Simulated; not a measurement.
# AuB2Cl5Cu, r2SCAN: a self-consistent calculation at fixed positions

Program: an electronic-structure code (development build), plane waves with its own PAW datasets. The cell is a known structure type with other elements put in, at an estimated volume. It was generated, and needn't be a real material.

## Input

Lengths are in Å, energies in eV and positions fractional. Keys for the starting density, mixing and convergence are left out.

```yaml
crystal:
  lattice:
    - [3.91438056, 5.53204297, 0.0]
    - [3.91438056, -5.53204297, 0.0]
    - [0.51273883, 0.0, -4.76633369]
  atoms:
    - { symbol: Au, position: [0.0, 0.0, 0.0] }
    - { symbol: B, position: [0.4879, 0.8705, 0.6] }
    - { symbol: B, position: [0.1295, 0.5121, 0.4] }
    - { symbol: Cl, position: [0.238, 0.762, 0.5] }
    - { symbol: Cl, position: [0.5411, 0.0853, 0.757] }
    - { symbol: Cl, position: [0.9147, 0.4589, 0.243] }
    - { symbol: Cl, position: [0.6666, 0.7608, 0.535] }
    - { symbol: Cl, position: [0.2392, 0.3334, 0.465] }
    - { symbol: Cu, position: [0.5898, 0.4102, 0.5] }
kpoints:
  mp_grid: { grid: [3, 3, 4], shift: [0.0, 0.0, 0.0] }
magnetization:
  spin_polarized: false
scf:
  occupations: { method: fermi_dirac }
  lower_state_search: "off"
hamiltonian:
  pseudopotentials: { kind: paw }
  xc: r2scan
basis:
  ecutwfc: 500
```

## Result

- Free energy: -25523.4553 eV per cell, -2835.9395 eV per atom (its zero depends on the PAW datasets)
- Energy extrapolated to zero smearing: -25523.4135 eV per cell
- Valence electrons: 79
- k-points at the start of the run: 14
- Spin: not polarised

Electrons near each atom are the smooth valence density's integral over a sphere (radii in Å: Au 1.40, B 1.15, Cl 1.28, Cu 1.40). The spheres may overlap, only waves up to 11 Å⁻¹ are summed, and the values aren't ionic charges.

| Atom | Electrons |
|---|---|
| Au 1 | 17.76 |
| B 2 | 4.14 |
| B 3 | 4.14 |
| Cl 4 | 6.65 |
| Cl 5 | 6.54 |
| Cl 6 | 6.54 |
| Cl 7 | 6.53 |
| Cl 8 | 6.53 |
| Cu 9 | 18.54 |

Long-wave Fourier components of the smooth valence density, as its integral over the cell times exp(-iG·r), in electrons:

| h k l | d, Å | Re | Im |
|---|---|---|---|
| 0 1 0 | 6.366 | -1.21 | -5.39 |
| 1 0 0 | 6.366 | -1.21 | 5.39 |
| 1 -1 0 | 5.532 | 13.7 | -10.1 |
| 0 0 1 | 4.766 | -19.4 | 0.00 |
| 0 1 1 | 3.986 | 28.8 | 13.0 |
| 1 0 1 | 3.986 | 28.8 | -13.0 |
| 1 1 0 | 3.892 | 17.9 | 0.00 |
| 0 1 -1 | 3.665 | 30.4 | -7.70 |
| 1 0 -1 | 3.665 | 30.4 | 7.70 |
| 1 -1 1 | 3.611 | 5.84 | 8.15 |
| 1 -1 -1 | 3.611 | 5.84 | 8.15 |
| 1 -2 0 | 3.333 | 15.0 | 15.2 |
| 2 -1 0 | 3.333 | 15.0 | 15.2 |
| 1 1 1 | 3.186 | -1.91 | 0.00 |

This state isn't known to be the ground state.
